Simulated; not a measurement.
# Ce2Pt2Si4, r2SCAN: a self-consistent calculation at fixed positions

Program: an electronic-structure code (development build), plane waves with its own PAW datasets. The cell is strained, with displaced atoms. It was generated, and needn't be a real material.

## Input

Lengths are in Å, energies in eV and positions fractional. Keys for the starting density, mixing and convergence are left out.

```yaml
crystal:
  lattice:
    - [4.279878, 0.007564, -0.001197]
    - [2.125194, -8.374881, -0.090962]
    - [0.001183, -0.045814, -4.229519]
  atoms:
    - { symbol: Ce, position: [0.104154, 0.793261, 0.733569] }
    - { symbol: Ce, position: [0.979605, 0.233634, 0.279043] }
    - { symbol: Pt, position: [0.302254, 0.356892, 0.720483] }
    - { symbol: Pt, position: [0.691766, 0.66937, 0.200206] }
    - { symbol: Si, position: [0.738377, 0.485717, 0.782236] }
    - { symbol: Si, position: [0.302981, 0.499565, 0.248899] }
    - { symbol: Si, position: [0.495603, 0.075058, 0.731291] }
    - { symbol: Si, position: [0.437467, 0.915756, 0.307279] }
kpoints:
  mp_grid: { grid: [4, 2, 4], shift: [0.0, 0.5, 0.5] }
magnetization:
  spin_polarized: false
scf:
  occupations: { method: fermi_dirac }
  lower_state_search: standard
hamiltonian:
  pseudopotentials: { kind: paw }
  xc: r2scan
basis:
  ecutwfc: 500
```

## Result

- Free energy: -40815.3061 eV per cell, -5101.9133 eV per atom (its zero depends on the PAW datasets)
- Energy extrapolated to zero smearing: -40815.1633 eV per cell
- Valence electrons: 76
- k-points at the start of the run: 16
- Spin: not polarised

Electrons near each atom are the smooth valence density's integral over a sphere (radii in Å: Ce 1.40, Pt 1.40, Si 1.40). The spheres may overlap, only waves up to 11 Å⁻¹ are summed, and the values aren't ionic charges.

| Atom | Electrons |
|---|---|
| Ce 1 | 9.36 |
| Ce 2 | 9.43 |
| Pt 3 | 17.55 |
| Pt 4 | 17.41 |
| Si 5 | 3.74 |
| Si 6 | 3.69 |
| Si 7 | 3.52 |
| Si 8 | 3.86 |

Long-wave Fourier components of the smooth valence density, as its integral over the cell times exp(-iG·r), in electrons:

| h k l | d, Å | Re | Im |
|---|---|---|---|
| 0 1 0 | 8.377 | -15.5 | 1.09 |
| 0 0 1 | 4.229 | -0.94 | 0.58 |
| 0 2 0 | 4.189 | -17.0 | 4.48 |
| 1 0 0 | 4.150 | -1.62 | -4.33 |
| 1 1 0 | 4.143 | -11.2 | -2.49 |
| 0 1 1 | 3.808 | 8.55 | 5.00 |
| 0 1 -1 | 3.743 | -12.3 | 6.31 |
| 1 -1 0 | 3.403 | 18.9 | 2.21 |
| 1 2 0 | 3.391 | 14.8 | -0.44 |
| 0 2 1 | 3.009 | -21.0 | -1.41 |
| 1 0 -1 | 2.969 | -21.6 | 6.07 |
| 1 1 1 | 2.968 | -24.1 | -0.78 |
| 1 0 1 | 2.955 | 19.0 | 5.13 |
| 1 1 -1 | 2.951 | 21.5 | -6.47 |

This state isn't known to be the ground state.
